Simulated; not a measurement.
# LuSi2Co3, PBE with spin-orbit coupling: a self-consistent calculation at fixed positions

Program: an electronic-structure code (development build), plane waves with its own PAW datasets. The cell is a known structure type with other elements put in, then strained and with its atoms displaced. It was generated, and needn't be a real material.

## Input

Lengths are in Å, energies in eV and positions fractional. Keys for the starting density, mixing and convergence are left out.

```yaml
crystal:
  lattice:
    - [5.464429, -0.001142, 0.000678]
    - [-2.733204, 4.729234, 0.000127]
    - [0.000415, 0.00033, 3.343284]
  atoms:
    - { symbol: Lu, position: [0.999936, 0.999852, 0.986325] }
    - { symbol: Si, position: [0.334212, 0.677097, 0.006884] }
    - { symbol: Si, position: [0.67758, 0.34557, 0.003112] }
    - { symbol: Co, position: [0.494912, 0.991386, 0.504181], spin: 3, spin_axis: [1.0, -0.00021, 0.00012] }
    - { symbol: Co, position: [0.492865, 0.496573, 0.501753], spin: 3, spin_axis: [1.0, -0.00021, 0.00012] }
    - { symbol: Co, position: [0.00629, 0.486158, 0.511729], spin: 3, spin_axis: [1.0, -0.00021, 0.00012] }
kpoints:
  mp_grid: { grid: [4, 4, 5], shift: [0.0, 0.0, 0.0] }
magnetization:
  noncollinear: true
  spin_orbit: true
scf:
  occupations: { method: fermi_dirac }
hamiltonian:
  pseudopotentials: { kind: paw_fr }
  xc: pbe
basis:
  ecutwfc: 420
```

## Result

- Free energy: -31403.9885 eV per cell, -5233.9981 eV per atom (its zero depends on the PAW datasets)
- Energy extrapolated to zero smearing: -31403.9366 eV per cell
- Valence electrons: 84
- k-points at the start of the run: 80
- Spin: spinor wavefunctions, with every site's spin moment under 0.01 μB

Electrons near each atom are the smooth valence density's integral over a sphere (radii in Å: Lu 1.40, Si 1.40, Co 1.39). The spheres may overlap, only waves up to 11 Å⁻¹ are summed, and the values aren't ionic charges.

| Atom | Electrons |
|---|---|
| Lu 1 | 22.81 |
| Si 2 | 3.99 |
| Si 3 | 3.84 |
| Co 4 | 17.08 |
| Co 5 | 17.04 |
| Co 6 | 17.11 |

Long-wave Fourier components of the smooth valence density, as its integral over the cell times exp(-iG·r), in electrons:

| h k l | d, Å | Re | Im |
|---|---|---|---|
| 1 -1 0 | 4.732 | 3.61 | 2.48 |
| 1 0 0 | 4.731 | 3.74 | -1.66 |
| 0 1 0 | 4.729 | 3.62 | -0.61 |
| 0 0 1 | 3.343 | -18.9 | 2.96 |
| 2 -1 0 | 2.732 | 5.85 | 1.28 |
| 1 -2 0 | 2.731 | 5.41 | -1.46 |
| 1 -1 1 | 2.731 | 27.0 | -1.74 |
| 1 0 1 | 2.731 | 27.4 | 3.29 |
| 1 -1 -1 | 2.730 | 27.2 | -2.44 |
| 0 1 1 | 2.730 | 27.3 | 1.43 |
| 1 1 0 | 2.730 | 5.67 | -1.00 |
| 1 0 -1 | 2.730 | 27.3 | -0.43 |
| 0 1 -1 | 2.730 | 27.1 | 0.00 |
| 2 -2 0 | 2.366 | 46.5 | -2.76 |

This state isn't known to be the ground state.
